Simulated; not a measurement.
# PbSn, PBE: a self-consistent calculation at fixed positions

Program: an electronic-structure code (development build), plane waves with its own PAW datasets. The cell is a known structure type with other elements put in, at an estimated volume. It was generated, and needn't be a real material.

## Input

Lengths are in Å, energies in eV and positions fractional. Keys for the starting density, mixing and convergence are left out.

```yaml
crystal:
  lattice:
    - [0.0, 3.318741, 3.318741]
    - [3.318741, 0.0, 3.318741]
    - [3.318741, 3.318741, 0.0]
  atoms:
    - { symbol: Pb, position: [0.0, 0.0, 0.0] }
    - { symbol: Sn, position: [0.25, 0.25, 0.25] }
kpoints:
  mp_grid: { grid: [5, 5, 5], shift: [0.0, 0.0, 0.0] }
magnetization:
  spin_polarized: false
scf:
  occupations: { method: cold, width: 0.0567 }
  lower_state_search: "off"
hamiltonian:
  pseudopotentials: { kind: paw }
  xc: pbe
basis:
  ecutwfc: 420
```

## Result

- Free energy: -17930.1375 eV per cell, -8965.0688 eV per atom (its zero depends on the PAW datasets)
- Energy extrapolated to zero smearing: -17930.1369 eV per cell
- Valence electrons: 28
- k-points at the start of the run: 10
- Spin: not polarised

Electrons near each atom are the smooth valence density's integral over a sphere (radii in Å: Pb 1.40, Sn 1.40). The spheres may overlap, only waves up to 11 Å⁻¹ are summed, and the values aren't ionic charges.

| Atom | Electrons |
|---|---|
| Pb 1 | 12.14 |
| Sn 2 | 12.28 |

Long-wave Fourier components of the smooth valence density, as its integral over the cell times exp(-iG·r), in electrons:

| h k l | d, Å | Re | Im |
|---|---|---|---|
| 0 0 1 | 3.832 | 9.30 | -9.77 |
| 0 1 0 | 3.832 | 9.30 | -9.77 |
| 1 0 0 | 3.832 | 9.30 | -9.77 |
| 1 1 1 | 3.832 | 9.30 | 9.77 |
| 0 1 1 | 3.319 | -0.58 | 0.00 |
| 1 0 1 | 3.319 | -0.58 | 0.00 |
| 1 1 0 | 3.319 | -0.58 | 0.00 |
| 1 2 1 | 2.347 | 11.9 | 0.00 |
| 2 1 1 | 2.347 | 11.9 | 0.00 |
| 0 1 -1 | 2.347 | 11.9 | 0.00 |
| 1 0 -1 | 2.347 | 11.9 | 0.00 |
| 1 1 2 | 2.347 | 11.9 | 0.00 |
| 1 -1 0 | 2.347 | 11.9 | 0.00 |
| 0 1 2 | 2.001 | 4.20 | 5.18 |

This state isn't known to be the ground state.
